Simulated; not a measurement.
# Mn2, PBEsol with spin-orbit coupling: a self-consistent calculation at fixed positions

Program: an electronic-structure code (development build), plane waves with its own PAW datasets. The cell is a known structure type with other elements put in, at an estimated volume. It was generated, and needn't be a real material.

## Input

Lengths are in Å, energies in eV and positions fractional. Keys for the starting density, mixing and convergence are left out.

```yaml
crystal:
  lattice:
    - [2.64646294, 0.0, 0.0]
    - [-1.32323147, 2.29190413, 0.0]
    - [0.0, 0.0, 4.28726996]
  atoms:
    - { symbol: Mn, position: [0.333333333, 0.666666667, 0.25], spin: 2.98, spin_axis: [0.0, 0.0, 1.0] }
    - { symbol: Mn, position: [0.666666667, 0.333333333, 0.75], spin: 2.98, spin_axis: [0.60643, 0.0, -0.79513] }
kpoints:
  mp_grid: { grid: [8, 8, 4], shift: [0.0, 0.0, 0.5] }
magnetization:
  noncollinear: true
  spin_orbit: true
scf:
  occupations: { method: fermi_dirac, width: 0.0663 }
hamiltonian:
  pseudopotentials: { kind: paw_fr }
  xc: pbesol
basis:
  ecutwfc: 420
```

## Result

The moments were held by a constraint that the input above leaves out: spin_locking {"lock_directions": true}.

- Free energy: -7737.1084 eV per cell, -3868.5542 eV per atom (its zero depends on the PAW datasets)
- Energy extrapolated to zero smearing: -7737.0878 eV per cell
- Valence electrons: 30
- k-points at the start of the run: 144
- Spin: spinor wavefunctions
- Total spin moment of the cell: about (1.0, 0.0, 0.3) μB

Electrons near each atom are the smooth valence density's integral over a sphere (radii in Å: Mn 1.40). The spheres may overlap, only waves up to 11 Å⁻¹ are summed, and the values aren't ionic charges. The spin moments are the program's own, under a smooth weight round each atom that overlaps its neighbours', so an atom can show some of a neighbour's spin and they needn't add up to the total.

| Atom | Electrons | Spin moment (x, y, z), μB |
|---|---|---|
| Mn 1 | 14.65 | 0.01, 0.00, 1.52 |
| Mn 2 | 14.65 | 0.94, 0.00, -1.21 |

Long-wave Fourier components of the smooth valence density, as its integral over the cell times exp(-iG·r), in electrons:

| h k l | d, Å | Re | Im |
|---|---|---|---|
| 1 0 0 | 2.292 | -8.46 | 0.00 |
| 1 -1 0 | 2.292 | -8.46 | 0.00 |
| 0 1 0 | 2.292 | -8.46 | 0.00 |
| 0 0 2 | 2.144 | -15.9 | 0.00 |
| 1 0 1 | 2.021 | -13.0 | 0.00 |
| 1 0 -1 | 2.021 | 13.0 | 0.00 |
| 1 -1 1 | 2.021 | 13.0 | 0.00 |
| 1 -1 -1 | 2.021 | -13.0 | 0.00 |
| 0 1 1 | 2.021 | 13.0 | 0.00 |
| 0 1 -1 | 2.021 | -13.0 | 0.00 |
| 1 0 2 | 1.566 | 5.53 | 0.00 |
| 1 0 -2 | 1.566 | 5.53 | 0.00 |
| 1 -1 2 | 1.566 | 5.53 | 0.00 |
| 1 -1 -2 | 1.566 | 5.53 | 0.00 |
